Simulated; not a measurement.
# Co2B6V2, a composed functional: a self-consistent calculation at fixed positions

Program: an electronic-structure code (development build), plane waves with its own PAW datasets. The cell is a slab in vacuum. It was generated, and needn't be a real material.

## Input

Lengths are in Å, energies in eV and positions fractional. Keys for the starting density, mixing and convergence are left out.

```yaml
crystal:
  lattice:
    - [9.060538, 0.0, 0.0]
    - [0.541283, 3.02738, 0.0]
    - [0.0, 0.0, 18.79935125]
  atoms:
    - { symbol: Co, position: [0.400432, 0.790043, 0.45220223], spin: 3.0 }
    - { symbol: Co, position: [0.588624, 0.175476, 0.53852244], spin: -3.0 }
    - { symbol: B, position: [0.303892, 0.348724, 0.45985703] }
    - { symbol: B, position: [0.688028, 0.692316, 0.53674423] }
    - { symbol: V, position: [0.845325, 0.080446, 0.45214326], spin: 2.0 }
    - { symbol: V, position: [0.137206, 0.926289, 0.54483364], spin: -2.0 }
    - { symbol: B, position: [0.651893, 0.694216, 0.46429527] }
    - { symbol: B, position: [0.363673, 0.326682, 0.54785674] }
    - { symbol: B, position: [0.063332, 0.437843, 0.46366786] }
    - { symbol: B, position: [0.954008, 0.474148, 0.53902596] }
kpoints:
  mp_grid: { grid: [2, 6, 1], shift: [0.5, 0.5, 0.0] }
magnetization:
  spin_polarized: true
scf:
  occupations: { method: fermi_dirac }
hamiltonian:
  pseudopotentials: { kind: paw }
  xc: { exchange: r2scan, correlation: pbesol }
efield:
  axis: 3
  dipole_correction: true
  amplitude: -0.222
basis:
  ecutwfc: 500
```

## Result

- Free energy: -17043.5450 eV per cell, -1704.3545 eV per atom (its zero depends on the PAW datasets)
- Energy extrapolated to zero smearing: -17043.4568 eV per cell
- Valence electrons: 78
- k-points at the start of the run: 6
- Spin: collinear
- Total spin moment of the cell: about 0.8 μB

Electrons near each atom are the smooth valence density's integral over a sphere (radii in Å: Co 1.39, B 1.15, V 1.40). The spheres may overlap, only waves up to 11 Å⁻¹ are summed, and the values aren't ionic charges. The spin moments are the program's own, from other spheres that don't overlap.

| Atom | Electrons | Spin moment, μB |
|---|---|---|
| Co 1 | 17.19 | 0.76 |
| Co 2 | 17.60 | 0.01 |
| B 3 | 3.49 | -0.03 |
| B 4 | 4.04 | -0.02 |
| V 5 | 11.95 | 1.56 |
| V 6 | 12.11 | -1.43 |
| B 7 | 3.30 | -0.04 |
| B 8 | 2.72 | 0.03 |
| B 9 | 2.78 | -0.02 |
| B 10 | 2.79 | 0.02 |

Long-wave Fourier components of the smooth valence density, as its integral over the cell times exp(-iG·r), in electrons:

| h k l | d, Å | Re | Im |
|---|---|---|---|
| 0 0 1 | 18.799 | -74.1 | -0.91 |
| 0 0 2 | 9.400 | 63.1 | 1.61 |
| 1 0 0 | 8.919 | -12.5 | -0.27 |
| 1 0 1 | 8.058 | 12.0 | 0.74 |
| 1 0 -1 | 8.058 | 12.0 | -0.51 |
| 1 0 2 | 6.470 | -10.5 | -0.81 |
| 1 0 -2 | 6.470 | -10.8 | 1.40 |
| 0 0 3 | 6.266 | -47.3 | -1.89 |
| 1 0 3 | 5.127 | 8.09 | 0.47 |
| 1 0 -3 | 5.127 | 9.04 | -2.18 |
| 0 0 4 | 4.700 | 29.4 | 1.66 |
| 2 0 0 | 4.460 | 4.84 | -0.37 |
| 2 0 1 | 4.339 | 6.91 | 1.76 |
| 2 0 -1 | 4.339 | -16.3 | -0.46 |

A later search on this cell and these settings reached a state 6.9 meV per atom lower, so the state above isn't the ground state.
